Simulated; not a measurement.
# MoTl, PBE with spin-orbit coupling: a self-consistent calculation at fixed positions

Program: an electronic-structure code (development build), plane waves with its own PAW datasets. The cell is a known structure type with other elements put in, at an estimated volume. It was generated, and needn't be a real material.

## Input

Lengths are in Å, energies in eV and positions fractional. Keys for the starting density, mixing and convergence are left out.

```yaml
crystal:
  lattice:
    - [3.42470476, 0.0, 0.0]
    - [0.0, 3.42470476, 0.0]
    - [0.0, 0.0, 3.42470476]
  atoms:
    - { symbol: Mo, position: [0.5, 0.5, 0.5], spin: 2, spin_axis: [0.57897, -0.44753, 0.68155] }
    - { symbol: Tl, position: [0.0, 0.0, 0.0] }
kpoints:
  mp_grid: { grid: [5, 5, 5], shift: [0.0, 0.0, 0.0] }
magnetization:
  noncollinear: true
  spin_orbit: true
scf:
  occupations: { method: gaussian, width: 0.0281 }
hamiltonian:
  pseudopotentials: { kind: paw_fr }
  xc: pbe
basis:
  ecutwfc: 420
```

## Result

- Free energy: -16435.2334 eV per cell, -8217.6167 eV per atom (its zero depends on the PAW datasets)
- Energy extrapolated to zero smearing: -16435.2333 eV per cell
- Valence electrons: 27
- k-points at the start of the run: 63
- Spin: spinor wavefunctions
- Total spin moment of the cell: about (0.3, -0.3, 0.3) μB

Electrons near each atom are the smooth valence density's integral over a sphere (radii in Å: Mo 1.40, Tl 1.40). The spheres may overlap, only waves up to 11 Å⁻¹ are summed, and the values aren't ionic charges. The spin moments are the program's own, under a smooth weight round each atom that overlaps its neighbours', so an atom can show some of a neighbour's spin and they needn't add up to the total.

| Atom | Electrons | Spin moment (x, y, z), μB |
|---|---|---|
| Mo 1 | 12.37 | 0.23, -0.19, 0.23 |
| Tl 2 | 11.52 | 0.01, -0.01, 0.01 |

Long-wave Fourier components of the smooth valence density, as its integral over the cell times exp(-iG·r), in electrons:

| h k l | d, Å | Re | Im |
|---|---|---|---|
| 0 0 1 | 3.425 | -0.83 | 0.00 |
| 0 1 0 | 3.425 | -0.83 | 0.00 |
| 1 0 0 | 3.425 | -0.83 | 0.00 |
| 0 1 1 | 2.422 | 11.1 | 0.00 |
| 0 1 -1 | 2.422 | 11.1 | 0.00 |
| 1 0 1 | 2.422 | 11.1 | 0.00 |
| 1 0 -1 | 2.422 | 11.1 | 0.00 |
| 1 1 0 | 2.422 | 11.1 | 0.00 |
| 1 -1 0 | 2.422 | 11.1 | 0.00 |
| 1 1 1 | 1.977 | -0.58 | 0.00 |
| 1 1 -1 | 1.977 | -0.58 | 0.00 |
| 1 -1 1 | 1.977 | -0.58 | 0.00 |
| 1 -1 -1 | 1.977 | -0.58 | 0.00 |
| 0 0 2 | 1.712 | 5.94 | 0.00 |

A later search on this cell and these settings reached a state 1.0 meV per atom lower, so the state above isn't the ground state.
